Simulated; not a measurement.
# Er2Cs2Se6Hg2, r2SCAN: a self-consistent calculation at fixed positions

Program: an electronic-structure code (development build), plane waves with its own PAW datasets. The cell is a known structure type with other elements put in, then strained and with its atoms displaced. It was generated, and needn't be a real material.

## Input

Lengths are in Å, energies in eV and positions fractional. Keys for the starting density, mixing and convergence are left out.

```yaml
crystal:
  lattice:
    - [4.100055, -0.028125, -0.000718]
    - [2.104056, -8.10562, -0.047171]
    - [0.001893, -0.064272, -11.062866]
  atoms:
    - { symbol: Er, position: [0.011408, 0.975142, 0.985078] }
    - { symbol: Er, position: [0.977001, 0.982006, 0.518971] }
    - { symbol: Cs, position: [0.759848, 0.504835, 0.739936] }
    - { symbol: Cs, position: [0.254347, 0.483897, 0.249437] }
    - { symbol: Se, position: [0.391025, 0.280221, 0.956614] }
    - { symbol: Se, position: [0.594443, 0.744677, 0.458551] }
    - { symbol: Se, position: [0.63832, 0.771484, 0.050909] }
    - { symbol: Se, position: [0.313987, 0.224307, 0.552769] }
    - { symbol: Se, position: [0.076071, 0.912788, 0.743246] }
    - { symbol: Se, position: [0.966014, 0.089567, 0.241676] }
    - { symbol: Hg, position: [0.481968, 0.056861, 0.740205] }
    - { symbol: Hg, position: [0.577937, 0.965646, 0.245281] }
kpoints:
  mp_grid: { grid: [5, 3, 2], shift: [0.0, 0.0, 0.5] }
magnetization:
  spin_polarized: false
scf:
  occupations: { method: fermi_dirac }
  lower_state_search: standard
hamiltonian:
  pseudopotentials: { kind: paw }
  xc: r2scan
basis:
  ecutwfc: 500
```

## Result

- Free energy: -96101.3859 eV per cell, -8008.4488 eV per atom (its zero depends on the PAW datasets)
- Energy extrapolated to zero smearing: -96101.0025 eV per cell
- Valence electrons: 198
- k-points at the start of the run: 15
- Spin: not polarised

Electrons near each atom are the smooth valence density's integral over a sphere (radii in Å: Er 1.40, Cs 1.40, Se 1.40, Hg 1.40). The spheres may overlap, only waves up to 11 Å⁻¹ are summed, and the values aren't ionic charges.

| Atom | Electrons |
|---|---|
| Er 1 | 19.95 |
| Er 2 | 20.00 |
| Cs 3 | 6.69 |
| Cs 4 | 6.69 |
| Se 5 | 14.88 |
| Se 6 | 15.02 |
| Se 7 | 15.15 |
| Se 8 | 15.15 |
| Se 9 | 15.58 |
| Se 10 | 15.68 |
| Hg 11 | 18.93 |
| Hg 12 | 19.03 |

Long-wave Fourier components of the smooth valence density, as its integral over the cell times exp(-iG·r), in electrons:

| h k l | d, Å | Re | Im |
|---|---|---|---|
| 0 0 1 | 11.062 | -0.87 | 4.79 |
| 0 1 0 | 8.091 | 87.6 | 2.54 |
| 0 1 1 | 6.567 | 7.61 | 2.95 |
| 0 1 -1 | 6.495 | -12.8 | -3.03 |
| 0 0 2 | 5.531 | 9.63 | -10.3 |
| 0 1 2 | 4.591 | -8.21 | -1.10 |
| 0 1 -2 | 4.542 | -6.78 | 17.0 |
| 0 2 0 | 4.045 | 29.1 | 9.17 |
| 1 1 0 | 3.987 | -8.14 | 6.54 |
| 1 0 0 | 3.962 | -4.54 | 0.56 |
| 0 2 1 | 3.813 | -5.76 | 14.9 |
| 0 2 -1 | 3.785 | 5.35 | 11.7 |
| 1 1 1 | 3.755 | -2.21 | 12.2 |
| 1 1 -1 | 3.747 | 8.67 | 5.30 |

This state isn't known to be the ground state.
